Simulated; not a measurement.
# SnCo2Nb, PBE: a self-consistent calculation at fixed positions

Program: an electronic-structure code (development build), plane waves with its own PAW datasets. The cell matches entry 1525519 of the Crystallography Open Database, at 1.022 times its volume per atom.

## Input

Lengths are in Å, energies in eV and positions fractional. Keys for the starting density, mixing and convergence are left out.

```yaml
crystal:
  lattice:
    - [0.0, 3.098941, 3.098941]
    - [3.098941, 0.0, 3.098941]
    - [3.098941, 3.098941, 0.0]
  atoms:
    - { symbol: Sn, position: [0.5, 0.5, 0.5] }
    - { symbol: Co, position: [0.25, 0.25, 0.25] }
    - { symbol: Co, position: [0.75, 0.75, 0.75] }
    - { symbol: Nb, position: [0.0, 0.0, 0.0] }
kpoints:
  mp_grid: { grid: [5, 5, 5], shift: [0.0, 0.0, 0.0] }
magnetization:
  spin_polarized: false
scf:
  occupations: { method: fermi_dirac }
  lower_state_search: "off"
hamiltonian:
  pseudopotentials: { kind: paw }
  xc: pbe
basis:
  ecutwfc: 420
```

## Result

- Free energy: -20829.2068 eV per cell, -5207.3017 eV per atom (its zero depends on the PAW datasets)
- Energy extrapolated to zero smearing: -20829.1069 eV per cell
- Valence electrons: 61
- k-points at the start of the run: 10
- Spin: not polarised

Electrons near each atom are the smooth valence density's integral over a sphere (radii in Å: Sn 1.40, Co 1.39, Nb 1.40). The spheres may overlap, only waves up to 11 Å⁻¹ are summed, and the values aren't ionic charges.

| Atom | Electrons |
|---|---|
| Sn 1 | 12.44 |
| Co 2 | 16.91 |
| Co 3 | 16.91 |
| Nb 4 | 11.26 |

Long-wave Fourier components of the smooth valence density, as its integral over the cell times exp(-iG·r), in electrons:

| h k l | d, Å | Re | Im |
|---|---|---|---|
| 1 1 1 | 3.578 | -1.31 | 0.00 |
| 0 0 1 | 3.578 | -1.31 | 0.00 |
| 0 1 0 | 3.578 | -1.31 | 0.00 |
| 1 0 0 | 3.578 | -1.31 | 0.00 |
| 0 1 1 | 3.099 | -10.4 | 0.00 |
| 1 0 1 | 3.099 | -10.4 | 0.00 |
| 1 1 0 | 3.099 | -10.4 | 0.00 |
| 0 1 -1 | 2.191 | 30.8 | 0.00 |
| 1 0 -1 | 2.191 | 30.8 | 0.00 |
| 1 1 2 | 2.191 | 30.8 | 0.00 |
| 1 2 1 | 2.191 | 30.8 | 0.00 |
| 1 -1 0 | 2.191 | 30.8 | 0.00 |
| 2 1 1 | 2.191 | 30.8 | 0.00 |
| 0 1 2 | 1.869 | -1.55 | 0.00 |

This state isn't known to be the ground state.
